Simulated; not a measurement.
# SnNNi, PBEsol: a self-consistent calculation at fixed positions

Program: an electronic-structure code (development build), plane waves with its own PAW datasets. The cell is a known structure type with other elements put in, then strained and with its atoms displaced. It was generated, and needn't be a real material.

## Input

Lengths are in Å, energies in eV and positions fractional. Keys for the starting density, mixing and convergence are left out.

```yaml
crystal:
  lattice:
    - [0.000986, 2.909036, 2.908867]
    - [2.915757, -0.002278, 2.912131]
    - [2.914365, 2.910909, -0.000887]
  atoms:
    - { symbol: Sn, position: [0.276261, 0.233594, 0.235927] }
    - { symbol: "N", position: [0.00661, 0.996156, 0.009158] }
    - { symbol: Ni, position: [0.514094, 0.503894, 0.48787] }
kpoints:
  mp_grid: { grid: [5, 5, 5], shift: [0.0, 0.5, 0.5] }
magnetization:
  spin_polarized: false
scf:
  occupations: { method: fermi_dirac, width: 0.0304 }
  lower_state_search: "off"
hamiltonian:
  pseudopotentials: { kind: paw }
  xc: pbesol
basis:
  ecutwfc: 420
```

## Result

- Free energy: -12129.7508 eV per cell, -4043.2503 eV per atom (its zero depends on the PAW datasets)
- Energy extrapolated to zero smearing: -12129.7485 eV per cell
- Valence electrons: 37
- k-points at the start of the run: 63
- Spin: not polarised

Electrons near each atom are the smooth valence density's integral over a sphere (radii in Å: Sn 1.40, N 1.02, Ni 1.38). The spheres may overlap, only waves up to 11 Å⁻¹ are summed, and the values aren't ionic charges.

| Atom | Electrons |
|---|---|
| Sn 1 | 12.32 |
| N 2 | 4.38 |
| Ni 3 | 17.52 |

Long-wave Fourier components of the smooth valence density, as its integral over the cell times exp(-iG·r), in electrons:

| h k l | d, Å | Re | Im |
|---|---|---|---|
| 0 1 0 | 3.365 | -9.78 | -8.37 |
| 0 0 1 | 3.363 | -9.88 | -10.1 |
| 1 1 1 | 3.362 | -10.9 | 9.12 |
| 1 0 0 | 3.360 | -12.1 | -7.63 |
| 0 1 1 | 2.915 | 8.86 | -0.93 |
| 1 0 1 | 2.911 | 8.74 | 0.13 |
| 1 1 0 | 2.911 | 8.67 | -1.09 |
| 1 2 1 | 2.061 | 18.2 | -0.06 |
| 0 1 -1 | 2.060 | 18.2 | -0.84 |
| 1 -1 0 | 2.060 | 18.0 | -2.26 |
| 1 1 2 | 2.059 | 18.2 | 0.78 |
| 1 0 -1 | 2.059 | 17.9 | -3.10 |
| 2 1 1 | 2.057 | 18.1 | -2.34 |
| 0 2 1 | 1.758 | -9.18 | 3.84 |

This state isn't known to be the ground state.
